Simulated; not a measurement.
# La4Pd4Pb2, HSE06: a self-consistent calculation at fixed positions

Program: an electronic-structure code (development build), plane waves with its own PAW datasets. The cell is a known structure type with other elements put in, then strained and with its atoms displaced. It was generated, and needn't be a real material.

## Input

Lengths are in Å, energies in eV and positions fractional. Keys for the starting density, mixing and convergence are left out.

```yaml
crystal:
  lattice:
    - [8.06152, -0.061772, -0.109338]
    - [-0.061772, 7.904394, -0.023019]
    - [-0.052033, -0.010954, 3.770874]
  atoms:
    - { symbol: La, position: [0.167681, 0.67409, 0.457721] }
    - { symbol: La, position: [0.3401, 0.174824, 0.508693] }
    - { symbol: La, position: [0.817861, 0.319928, 0.48338] }
    - { symbol: La, position: [0.675768, 0.843839, 0.471707] }
    - { symbol: Pd, position: [0.369399, 0.869618, 0.97972] }
    - { symbol: Pd, position: [0.106127, 0.363886, 0.960812] }
    - { symbol: Pd, position: [0.616649, 0.134619, 0.989086] }
    - { symbol: Pd, position: [0.876659, 0.608799, 0.028768] }
    - { symbol: Pb, position: [0.014386, 0.998885, 0.99699] }
    - { symbol: Pb, position: [0.494166, 0.494625, 0.998436] }
kpoints:
  mp_grid: { grid: [1, 2, 3], shift: [0, 0, 0] }
magnetization:
  spin_polarized: false
scf:
  occupations: { method: gaussian, width: 0.0197 }
hamiltonian:
  pseudopotentials: { kind: paw }
  xc: hse06
basis:
  ecutwfc: 420
```

## Result

The hybrid ran on the mesh above. Its free energy and density were then corrected to a 3×3×5 mesh, by adding the change that a PBE run showed between the two meshes.

- Free energy: -76748.6756 eV per cell, -7674.8676 eV per atom (its zero depends on the PAW datasets)
- Valence electrons: 144
- k-points at the start of the run: 4
- Spin: not polarised

Electrons near each atom are the smooth valence density's integral over a sphere (radii in Å: La 1.40, Pd 1.40, Pb 1.40). The spheres may overlap, only waves up to 11 Å⁻¹ are summed, and the values aren't ionic charges.

| Atom | Electrons |
|---|---|
| La 1 | 8.24 |
| La 2 | 8.24 |
| La 3 | 8.27 |
| La 4 | 8.19 |
| Pd 5 | 17.44 |
| Pd 6 | 17.43 |
| Pd 7 | 17.53 |
| Pd 8 | 17.44 |
| Pb 9 | 12.12 |
| Pb 10 | 12.10 |

Long-wave Fourier components of the smooth valence density, as its integral over the cell times exp(-iG·r), in electrons:

| h k l | d, Å | Re | Im |
|---|---|---|---|
| 1 0 0 | 8.059 | 0.52 | -0.46 |
| 0 1 0 | 7.904 | -0.27 | -3.43 |
| 1 -1 0 | 5.687 | -19.2 | -3.18 |
| 1 1 0 | 5.599 | -13.5 | -2.23 |
| 2 0 0 | 4.029 | 10.2 | -0.60 |
| 0 2 0 | 3.952 | 4.64 | 1.41 |
| 0 0 1 | 3.770 | 50.5 | 1.09 |
| 2 -1 0 | 3.613 | 20.3 | 0.42 |
| 1 -2 0 | 3.570 | -18.6 | 0.88 |
| 2 1 0 | 3.567 | -24.5 | -7.54 |
| 1 2 0 | 3.526 | 22.4 | 2.87 |
| 1 0 -1 | 3.451 | -3.54 | 0.29 |
| 0 1 -1 | 3.411 | -6.34 | -3.30 |
| 0 1 1 | 3.394 | 3.51 | 0.61 |

This state isn't known to be the ground state.
